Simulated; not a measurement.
# TmSi2Ir2, PBE: a self-consistent calculation at fixed positions

Program: an electronic-structure code (development build), plane waves with its own PAW datasets. The cell is a known structure type with other elements put in, then strained and with its atoms displaced. It was generated, and needn't be a real material.

## Input

Lengths are in Å, energies in eV and positions fractional. Keys for the starting density, mixing and convergence are left out.

```yaml
crystal:
  lattice:
    - [0.077667, 3.875143, -0.052212]
    - [3.879038, 0.077667, -0.000814]
    - [1.979362, 2.041177, -4.829565]
  atoms:
    - { symbol: Tm, position: [0.008271, 0.001433, 0.993113] }
    - { symbol: Si, position: [0.348835, 0.383765, 0.256493] }
    - { symbol: Si, position: [0.624305, 0.626762, 0.751383] }
    - { symbol: Ir, position: [0.754745, 0.265086, 0.483286] }
    - { symbol: Ir, position: [0.266918, 0.756119, 0.492415] }
kpoints:
  mp_grid: { grid: [5, 5, 4], shift: [0.5, 0.5, 0.0] }
magnetization:
  spin_polarized: false
scf:
  occupations: { method: fermi_dirac }
  lower_state_search: "off"
hamiltonian:
  pseudopotentials: { kind: paw }
  xc: pbe
basis:
  ecutwfc: 420
```

## Result

- Free energy: -38057.0912 eV per cell, -7611.4182 eV per atom (its zero depends on the PAW datasets)
- Energy extrapolated to zero smearing: -38056.9145 eV per cell
- Valence electrons: 65
- k-points at the start of the run: 51
- Spin: not polarised

Electrons near each atom are the smooth valence density's integral over a sphere (radii in Å: Tm 1.40, Si 1.40, Ir 1.40). The spheres may overlap, only waves up to 11 Å⁻¹ are summed, and the values aren't ionic charges.

| Atom | Electrons |
|---|---|
| Tm 1 | 21.08 |
| Si 2 | 4.95 |
| Si 3 | 4.49 |
| Ir 4 | 16.76 |
| Ir 5 | 16.74 |

Long-wave Fourier components of the smooth valence density, as its integral over the cell times exp(-iG·r), in electrons:

| h k l | d, Å | Re | Im |
|---|---|---|---|
| 0 0 1 | 4.802 | -7.93 | -1.26 |
| 1 0 1 | 3.625 | 16.4 | -0.30 |
| 0 1 0 | 3.595 | 14.3 | -0.03 |
| 0 1 1 | 3.594 | 15.1 | 0.74 |
| 1 0 0 | 3.558 | 14.3 | -1.04 |
| 1 1 1 | 2.796 | -1.65 | 0.89 |
| 1 -1 0 | 2.686 | -1.48 | -0.39 |
| 1 0 2 | 2.500 | 13.3 | 0.40 |
| 0 1 -1 | 2.469 | 15.5 | -0.86 |
| 0 1 2 | 2.468 | 15.1 | 1.05 |
| 1 1 2 | 2.437 | 29.3 | 0.61 |
| 1 0 -1 | 2.435 | 14.6 | -1.23 |
| 0 0 2 | 2.401 | 27.5 | 3.55 |
| 1 1 0 | 2.396 | 28.6 | -2.89 |

This state isn't known to be the ground state.
